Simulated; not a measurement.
# Hg2Be6, a composed functional: a self-consistent calculation at fixed positions

Program: an electronic-structure code (development build), plane waves with its own PAW datasets. The cell is a known structure type with other elements put in, then strained and with its atoms displaced. It was generated, and needn't be a real material.

## Input

Lengths are in Å, energies in eV and positions fractional. Keys for the starting density, mixing and convergence are left out.

```yaml
crystal:
  lattice:
    - [2.553731, 4.431716, -0.039891]
    - [-2.58886, 4.451998, -0.02068]
    - [-0.006183, -2.993809, 4.781659]
  atoms:
    - { symbol: Hg, position: [0.174538, 0.1982, 0.533097] }
    - { symbol: Hg, position: [0.81648, 0.815867, 0.45914] }
    - { symbol: Be, position: [0.415139, 0.098576, 0.255519] }
    - { symbol: Be, position: [0.747554, 0.417764, 0.258599] }
    - { symbol: Be, position: [0.076211, 0.710947, 0.224667] }
    - { symbol: Be, position: [0.576782, 0.926724, 0.772689] }
    - { symbol: Be, position: [0.273227, 0.558449, 0.761061] }
    - { symbol: Be, position: [0.925003, 0.282571, 0.778526] }
kpoints:
  mp_grid: { grid: [4, 4, 4], shift: [0.0, 0.0, 0.0] }
magnetization:
  spin_polarized: false
scf:
  occupations: { method: methfessel_paxton, width: 0.0184 }
  lower_state_search: "off"
hamiltonian:
  pseudopotentials: { kind: paw }
  xc: { exchange: r2scan, correlation: pbe }
basis:
  ecutwfc: 500
```

## Result

- Free energy: -28197.5610 eV per cell, -3524.6951 eV per atom (its zero depends on the PAW datasets)
- Energy extrapolated to zero smearing: -28197.5610 eV per cell
- Valence electrons: 52
- k-points at the start of the run: 36
- Spin: not polarised

Electrons near each atom are the smooth valence density's integral over a sphere (radii in Å: Hg 1.40, Be 1.31). The spheres may overlap, only waves up to 11 Å⁻¹ are summed, and the values aren't ionic charges.

| Atom | Electrons |
|---|---|
| Hg 1 | 19.57 |
| Hg 2 | 19.45 |
| Be 3 | 2.36 |
| Be 4 | 2.60 |
| Be 5 | 2.10 |
| Be 6 | 2.01 |
| Be 7 | 2.69 |
| Be 8 | 2.01 |

Long-wave Fourier components of the smooth valence density, as its integral over the cell times exp(-iG·r), in electrons:

| h k l | d, Å | Re | Im |
|---|---|---|---|
| 0 0 1 | 4.761 | -31.2 | -0.82 |
| 0 1 0 | 4.262 | 10.6 | -0.81 |
| 1 1 -1 | 4.258 | 15.3 | -0.56 |
| 1 0 0 | 4.220 | 13.2 | 0.35 |
| 1 0 -1 | 3.791 | -18.4 | 0.03 |
| 0 1 -1 | 3.787 | -16.6 | 1.21 |
| 1 1 0 | 3.749 | -20.5 | 0.42 |
| 1 1 -2 | 2.802 | -6.71 | 0.50 |
| 0 1 1 | 2.788 | -3.08 | 0.12 |
| 1 0 1 | 2.763 | -4.59 | -0.31 |
| 1 2 -1 | 2.575 | 20.6 | -1.92 |
| 1 -1 0 | 2.571 | 20.6 | 1.54 |
| 2 1 -1 | 2.557 | 20.5 | -0.27 |
| 1 0 -2 | 2.416 | 16.0 | -0.25 |

This state isn't known to be the ground state.
